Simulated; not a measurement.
# In2O6B2, PBE with spin-orbit coupling: a self-consistent calculation at fixed positions

Program: an electronic-structure code (development build), plane waves with its own PAW datasets. The cell is strained, with displaced atoms. It was generated, and needn't be a real material.

## Input

Lengths are in Å, energies in eV and positions fractional. Keys for the starting density, mixing and convergence are left out.

```yaml
crystal:
  lattice:
    - [2.324713, 4.085815, -0.044969]
    - [-2.32755, 4.087453, -0.022718]
    - [-2.350352, 1.32132, 4.993093]
  atoms:
    - { symbol: In, position: [0.999882, 0.002493, 0.003397] }
    - { symbol: In, position: [0.517339, 0.989693, 0.516392] }
    - { symbol: O, position: [0.973712, 0.785304, 0.742826] }
    - { symbol: O, position: [0.262332, 0.208829, 0.751132] }
    - { symbol: O, position: [0.526688, 0.502952, 0.75014] }
    - { symbol: O, position: [0.045038, 0.20455, 0.27477] }
    - { symbol: O, position: [0.762875, 0.780964, 0.256388] }
    - { symbol: O, position: [0.480302, 0.491839, 0.242361] }
    - { symbol: B, position: [0.271013, 0.485746, 0.738752] }
    - { symbol: B, position: [0.738474, 0.509954, 0.238469] }
kpoints:
  mp_grid: { grid: [5, 5, 4], shift: [0.5, 0.0, 0.0] }
magnetization:
  noncollinear: true
  spin_orbit: true
scf:
  occupations: { method: fermi_dirac }
hamiltonian:
  pseudopotentials: { kind: paw_fr }
  xc: pbe
basis:
  ecutwfc: 420
```

## Result

- Free energy: -14919.3179 eV per cell, -1491.9318 eV per atom (its zero depends on the PAW datasets)
- Energy extrapolated to zero smearing: -14919.3179 eV per cell
- Valence electrons: 68
- k-points at the start of the run: 51
- Spin: spinor wavefunctions, with every site's spin moment under 0.01 μB

Electrons near each atom are the smooth valence density's integral over a sphere (radii in Å: In 1.40, O 0.95, B 1.15). The spheres may overlap, only waves up to 11 Å⁻¹ are summed, and the values aren't ionic charges.

| Atom | Electrons |
|---|---|
| In 1 | 11.76 |
| In 2 | 11.97 |
| O 3 | 5.95 |
| O 4 | 6.03 |
| O 5 | 6.08 |
| O 6 | 5.96 |
| O 7 | 5.94 |
| O 8 | 6.05 |
| B 9 | 6.29 |
| B 10 | 6.05 |

Long-wave Fourier components of the smooth valence density, as the integral over the cell of the density times exp(-iG·r), in electrons:

| h k l | d, Å | Re | Im |
|---|---|---|---|
| 0 0 1 | 4.993 | -0.97 | 0.87 |
| 1 1 0 | 3.959 | 0.49 | 0.69 |
| 0 1 1 | 3.905 | -0.57 | 0.32 |
| 1 0 0 | 3.886 | -0.40 | 0.63 |
| 1 0 -1 | 3.582 | 6.62 | 0.91 |
| 1 1 1 | 3.562 | 8.50 | -1.01 |
| 0 1 0 | 3.558 | 8.88 | 0.35 |
| 1 1 -1 | 2.784 | 21.6 | 0.64 |
| 0 1 2 | 2.748 | 21.8 | -0.48 |
| 1 0 1 | 2.724 | 20.0 | -2.12 |
| 0 0 2 | 2.496 | -12.8 | -0.98 |
| 1 0 -2 | 2.426 | 0.45 | -1.29 |
| 0 1 -1 | 2.407 | -0.30 | -0.77 |
| 1 1 2 | 2.397 | 1.28 | -0.02 |

This state isn't known to be the ground state.
